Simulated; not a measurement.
# Sn6Sc10, PBEsol: a self-consistent calculation at fixed positions

Program: an electronic-structure code (development build), plane waves with its own PAW datasets. The cell is a known structure type with other elements put in, then strained and with its atoms displaced. It was generated, and needn't be a real material.

## Input

Lengths are in Å, energies in eV and positions fractional. Keys for the starting density, mixing and convergence are left out.

```yaml
crystal:
  lattice:
    - [8.524288, -0.033009, -0.02832]
    - [-4.290731, 7.393375, 0.01893]
    - [-0.01919, 0.003732, 5.816938]
  atoms:
    - { symbol: Sn, position: [0.607261, 0.002893, 0.263222] }
    - { symbol: Sn, position: [0.596944, 0.58381, 0.763503] }
    - { symbol: Sn, position: [0.988771, 0.596507, 0.246062] }
    - { symbol: Sn, position: [0.390709, 0.998243, 0.752307] }
    - { symbol: Sn, position: [0.398075, 0.397639, 0.263847] }
    - { symbol: Sn, position: [0.994162, 0.396804, 0.767136] }
    - { symbol: Sc, position: [0.33172, 0.655603, 0.994875] }
    - { symbol: Sc, position: [0.668194, 0.333921, 0.502181] }
    - { symbol: Sc, position: [0.66182, 0.32738, 0.002359] }
    - { symbol: Sc, position: [0.339869, 0.672754, 0.494488] }
    - { symbol: Sc, position: [0.227174, 0.993879, 0.249408] }
    - { symbol: Sc, position: [0.219181, 0.225363, 0.758995] }
    - { symbol: Sc, position: [0.005358, 0.236369, 0.248052] }
    - { symbol: Sc, position: [0.768268, 0.993251, 0.742657] }
    - { symbol: Sc, position: [0.767275, 0.766866, 0.25707] }
    - { symbol: Sc, position: [0.004066, 0.790106, 0.75417] }
kpoints:
  mp_grid: { grid: [3, 3, 3], shift: [0.5, 0.0, 0.5] }
magnetization:
  spin_polarized: false
scf:
  occupations: { method: gaussian, width: 0.0192 }
  lower_state_search: "off"
hamiltonian:
  pseudopotentials: { kind: paw }
  xc: pbesol
basis:
  ecutwfc: 420
```

## Result

- Free energy: -56823.5944 eV per cell, -3551.4746 eV per atom (its zero depends on the PAW datasets)
- Energy extrapolated to zero smearing: -56823.5938 eV per cell
- Valence electrons: 194
- k-points at the start of the run: 14
- Spin: not polarised

Electrons near each atom are the smooth valence density's integral over a sphere (radii in Å: Sn 1.40, Sc 1.40). The spheres may overlap, only waves up to 11 Å⁻¹ are summed, and the values aren't ionic charges.

| Atom | Electrons |
|---|---|
| Sn 1 | 12.47 |
| Sn 2 | 12.47 |
| Sn 3 | 12.46 |
| Sn 4 | 12.47 |
| Sn 5 | 12.48 |
| Sn 6 | 12.47 |
| Sc 7 | 9.60 |
| Sc 8 | 9.64 |
| Sc 9 | 9.65 |
| Sc 10 | 9.59 |
| Sc 11 | 9.42 |
| Sc 12 | 9.44 |
| Sc 13 | 9.43 |
| Sc 14 | 9.41 |
| Sc 15 | 9.43 |
| Sc 16 | 9.44 |

Long-wave Fourier components of the smooth valence density, as the integral over the cell of the density times exp(-iG·r), in electrons:

| h k l | d, Å | Re | Im |
|---|---|---|---|
| 1 -1 0 | 7.405 | -8.45 | -1.11 |
| 0 1 0 | 7.377 | -10.3 | -1.51 |
| 1 0 0 | 7.356 | -9.82 | 0.55 |
| 0 0 1 | 5.817 | 0.81 | -0.07 |
| 1 -1 -1 | 4.589 | -0.88 | -1.53 |
| 1 0 -1 | 4.574 | 1.21 | -1.48 |
| 0 1 1 | 4.570 | -2.07 | 0.53 |
| 0 1 -1 | 4.565 | -3.26 | -2.29 |
| 1 -1 1 | 4.560 | 0.71 | 0.53 |
| 1 0 1 | 4.551 | 3.64 | -0.84 |
| 1 -2 0 | 4.274 | -7.12 | -1.72 |
| 2 -1 0 | 4.262 | -5.83 | -1.18 |
| 1 1 0 | 4.245 | -4.22 | -1.57 |
| 2 -2 0 | 3.703 | 0.26 | -0.78 |

This state isn't known to be the ground state.
